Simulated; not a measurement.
# Ba2Mn2Li2F2, PBE: a self-consistent calculation at fixed positions

Program: an electronic-structure code (development build), plane waves with its own PAW datasets. The cell is a known structure type with other elements put in, at an estimated volume. It was generated, and needn't be a real material.

## Input

Lengths are in Å, energies in eV and positions fractional. Keys for the starting density, mixing and convergence are left out.

```yaml
crystal:
  lattice:
    - [4.151635, 0.0, 0.0]
    - [0.0, 4.151635, 0.0]
    - [0.0, 0.0, 9.441156]
  atoms:
    - { symbol: Ba, position: [0.25, 0.25, 0.33343] }
    - { symbol: Ba, position: [0.75, 0.75, 0.66657] }
    - { symbol: Mn, position: [0.25, 0.75, 0.0] }
    - { symbol: Mn, position: [0.75, 0.25, 0.0] }
    - { symbol: Li, position: [0.75, 0.75, 0.1444] }
    - { symbol: Li, position: [0.25, 0.25, 0.8556] }
    - { symbol: F, position: [0.25, 0.75, 0.5] }
    - { symbol: F, position: [0.75, 0.25, 0.5] }
kpoints:
  mp_grid: { grid: [4, 4, 2], shift: [0.0, 0.0, 0.5] }
magnetization:
  spin_polarized: false
scf:
  occupations: { method: fermi_dirac, width: 0.0391 }
  lower_state_search: "off"
hamiltonian:
  pseudopotentials: { kind: paw }
  xc: pbe
basis:
  ecutwfc: 420
```

## Result

- Free energy: -21722.9842 eV per cell, -2715.3730 eV per atom (its zero depends on the PAW datasets)
- Energy extrapolated to zero smearing: -21722.9560 eV per cell
- Valence electrons: 70
- k-points at the start of the run: 6
- Spin: not polarised

Electrons near each atom are the smooth valence density's integral over a sphere (radii in Å: Ba 1.40, Mn 1.40, Li 1.40, F 0.96). The spheres may overlap, only waves up to 11 Å⁻¹ are summed, and the values aren't ionic charges.

| Atom | Electrons |
|---|---|
| Ba 1 | 7.39 |
| Ba 2 | 7.39 |
| Mn 3 | 14.12 |
| Mn 4 | 14.12 |
| Li 5 | 3.01 |
| Li 6 | 3.01 |
| F 7 | 6.72 |
| F 8 | 6.72 |

Long-wave Fourier components of the smooth valence density, as its integral over the cell times exp(-iG·r), in electrons:

| h k l | d, Å | Re | Im |
|---|---|---|---|
| 0 0 1 | 9.441 | 9.92 | 0.00 |
| 0 0 2 | 4.721 | 31.2 | 0.00 |
| 0 1 1 | 3.800 | -5.29 | 0.00 |
| 0 1 -1 | 3.800 | 5.29 | 0.00 |
| 1 0 1 | 3.800 | -5.29 | 0.00 |
| 1 0 -1 | 3.800 | 5.29 | 0.00 |
| 0 0 3 | 3.147 | 13.5 | 0.00 |
| 0 1 2 | 3.118 | 10.2 | 0.00 |
| 0 1 -2 | 3.118 | -10.2 | 0.00 |
| 1 0 2 | 3.118 | 10.2 | 0.00 |
| 1 0 -2 | 3.118 | -10.2 | 0.00 |
| 1 1 0 | 2.936 | 21.2 | 0.00 |
| 1 -1 0 | 2.936 | -21.2 | 0.00 |
| 1 1 1 | 2.803 | 9.97 | 0.00 |

This state isn't known to be the ground state.
